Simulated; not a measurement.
# Sr2GaTaO6, r2SCAN with spin-orbit coupling: a self-consistent calculation at fixed positions

Program: an electronic-structure code (development build), plane waves with its own PAW datasets. The cell is strained, with displaced atoms. It was generated, and needn't be a real material.

## Input

Lengths are in Å, energies in eV and positions fractional. Keys for the starting density, mixing and convergence are left out.

```yaml
crystal:
  lattice:
    - [0.123871, 5.783823, -0.102203]
    - [5.581651, 0.123871, 0.224476]
    - [2.69383, 3.026208, -3.739099]
  atoms:
    - { symbol: Sr, position: [0.766887, 0.257936, 0.485377] }
    - { symbol: Sr, position: [0.273748, 0.770213, 0.496151] }
    - { symbol: Ga, position: [0.034266, 0.990996, 0.96418] }
    - { symbol: Ta, position: [0.520923, 0.502437, 0.997558] }
    - { symbol: O, position: [0.237415, 0.256531, 0.515022] }
    - { symbol: O, position: [0.734535, 0.759767, 0.491822] }
    - { symbol: O, position: [0.255721, 0.288505, 0.962583] }
    - { symbol: O, position: [0.284561, 0.763259, 0.00468] }
    - { symbol: O, position: [0.774653, 0.731199, 0.987361] }
    - { symbol: O, position: [0.733462, 0.259675, 0.990052] }
kpoints:
  mp_grid: { grid: [4, 4, 5], shift: [0.5, 0.5, 0.5] }
magnetization:
  noncollinear: true
  spin_orbit: true
scf:
  occupations: { method: fermi_dirac }
hamiltonian:
  pseudopotentials: { kind: paw_fr }
  xc: r2scan
basis:
  ecutwfc: 500
```

## Result

- Free energy: -24234.3909 eV per cell, -2423.4391 eV per atom (its zero depends on the PAW datasets)
- Energy extrapolated to zero smearing: -24234.3909 eV per cell
- Valence electrons: 82
- k-points at the start of the run: 40
- Spin: spinor wavefunctions, with every site's spin moment under 0.01 μB

Electrons near each atom are the smooth valence density's integral over a sphere (radii in Å: Sr 1.40, Ga 1.40, Ta 1.40, O 0.95). The spheres may overlap, only waves up to 11 Å⁻¹ are summed, and the values aren't ionic charges.

| Atom | Electrons |
|---|---|
| Sr 1 | 8.03 |
| Sr 2 | 8.07 |
| Ga 3 | 13.04 |
| Ta 4 | 12.38 |
| O 5 | 5.89 |
| O 6 | 5.81 |
| O 7 | 5.74 |
| O 8 | 5.83 |
| O 9 | 5.82 |
| O 10 | 5.87 |

Long-wave Fourier components of the smooth valence density, as its integral over the cell times exp(-iG·r), in electrons:

| h k l | d, Å | Re | Im |
|---|---|---|---|
| 1 0 1 | 4.684 | 2.43 | 1.24 |
| 0 1 0 | 4.673 | 0.23 | 0.80 |
| 1 0 0 | 4.509 | -0.11 | -1.08 |
| 0 1 1 | 4.316 | 0.48 | 2.66 |
| 1 1 1 | 4.102 | 16.5 | 0.55 |
| 1 -1 0 | 3.918 | 15.9 | -2.25 |
| 0 0 1 | 3.789 | 16.1 | 3.66 |
| 2 0 1 | 2.888 | 15.0 | -2.61 |
| 1 -1 1 | 2.848 | 14.3 | -1.15 |
| 1 1 0 | 2.831 | 14.1 | -4.19 |
| 0 2 1 | 2.781 | 14.0 | 1.57 |
| 1 1 2 | 2.738 | 13.4 | -1.14 |
| 1 -1 -1 | 2.614 | 12.0 | -8.35 |
| 2 1 1 | 2.473 | 0.27 | 0.30 |

This state isn't known to be the ground state.
